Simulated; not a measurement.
# Pt5Ba2LaS6, r2SCAN: a self-consistent calculation at fixed positions

Program: an electronic-structure code (development build), plane waves with its own PAW datasets. The cell is a known structure type with other elements put in, then strained and with its atoms displaced. It was generated, and needn't be a real material.

## Input

Lengths are in Å, energies in eV and positions fractional. Keys for the starting density, mixing and convergence are left out.

```yaml
crystal:
  lattice:
    - [-0.006265, 4.13819, -0.009288]
    - [6.777723, -2.079398, -0.044047]
    - [0.994137, 0.023147, -11.001666]
  atoms:
    - { symbol: Pt, position: [0.013962, 0.044346, 0.749004] }
    - { symbol: Pt, position: [0.973346, 0.962827, 0.255274] }
    - { symbol: Pt, position: [0.002022, 0.007398, 0.998568] }
    - { symbol: Ba, position: [0.258412, 0.511599, 0.290173] }
    - { symbol: Ba, position: [0.753275, 0.501917, 0.708643] }
    - { symbol: La, position: [0.503255, 0.00472, 0.502152] }
    - { symbol: S, position: [0.164291, 0.311193, 0.898354] }
    - { symbol: S, position: [0.848823, 0.696268, 0.106232] }
    - { symbol: S, position: [0.126335, 0.265232, 0.549936] }
    - { symbol: S, position: [0.876427, 0.734518, 0.453767] }
    - { symbol: Pt, position: [0.349679, 0.698632, 0.964549] }
    - { symbol: Pt, position: [0.647169, 0.305245, 0.029222] }
    - { symbol: S, position: [0.40874, 0.825579, 0.749063] }
    - { symbol: S, position: [0.582429, 0.168477, 0.258899] }
kpoints:
  mp_grid: { grid: [5, 3, 2], shift: [0.5, 0.5, 0.0] }
magnetization:
  spin_polarized: false
scf:
  occupations: { method: gaussian, width: 0.0986 }
  lower_state_search: "off"
hamiltonian:
  pseudopotentials: { kind: paw }
  xc: r2scan
basis:
  ecutwfc: 500
```

## Result

- Free energy: -86326.2102 eV per cell, -6166.1579 eV per atom (its zero depends on the PAW datasets)
- Energy extrapolated to zero smearing: -86326.1842 eV per cell
- Valence electrons: 157
- k-points at the start of the run: 16
- Spin: not polarised

Electrons near each atom are the smooth valence density's integral over a sphere (radii in Å: Pt 1.40, Ba 1.40, La 1.40, S 1.32). The spheres may overlap, only waves up to 11 Å⁻¹ are summed, and the values aren't ionic charges.

| Atom | Electrons |
|---|---|
| Pt 1 | 16.93 |
| Pt 2 | 16.93 |
| Pt 3 | 17.09 |
| Ba 4 | 7.38 |
| Ba 5 | 7.39 |
| La 6 | 8.25 |
| S 7 | 5.54 |
| S 8 | 5.45 |
| S 9 | 5.45 |
| S 10 | 5.43 |
| Pt 11 | 16.82 |
| Pt 12 | 16.81 |
| S 13 | 5.42 |
| S 14 | 5.41 |

Long-wave Fourier components of the smooth valence density, as its integral over the cell times exp(-iG·r), in electrons:

| h k l | d, Å | Re | Im |
|---|---|---|---|
| 0 0 1 | 10.994 | 33.6 | 0.95 |
| 0 1 0 | 6.743 | 30.3 | -0.74 |
| 0 1 1 | 6.014 | 0.77 | -0.87 |
| 0 1 -1 | 5.514 | -3.44 | -0.25 |
| 0 0 2 | 5.497 | 9.50 | 2.12 |
| 0 1 2 | 4.479 | -18.3 | -0.39 |
| 0 1 -2 | 4.071 | -2.89 | -1.80 |
| 1 -1 0 | 3.960 | 21.3 | 1.49 |
| 1 0 0 | 3.952 | 20.8 | 0.51 |
| 1 0 1 | 3.759 | 8.05 | -0.44 |
| 1 -1 -1 | 3.755 | 9.59 | 0.70 |
| 1 -1 1 | 3.697 | -4.42 | -0.19 |
| 1 0 -1 | 3.681 | -5.85 | -0.88 |
| 0 0 3 | 3.665 | 29.7 | 2.01 |

This state isn't known to be the ground state.
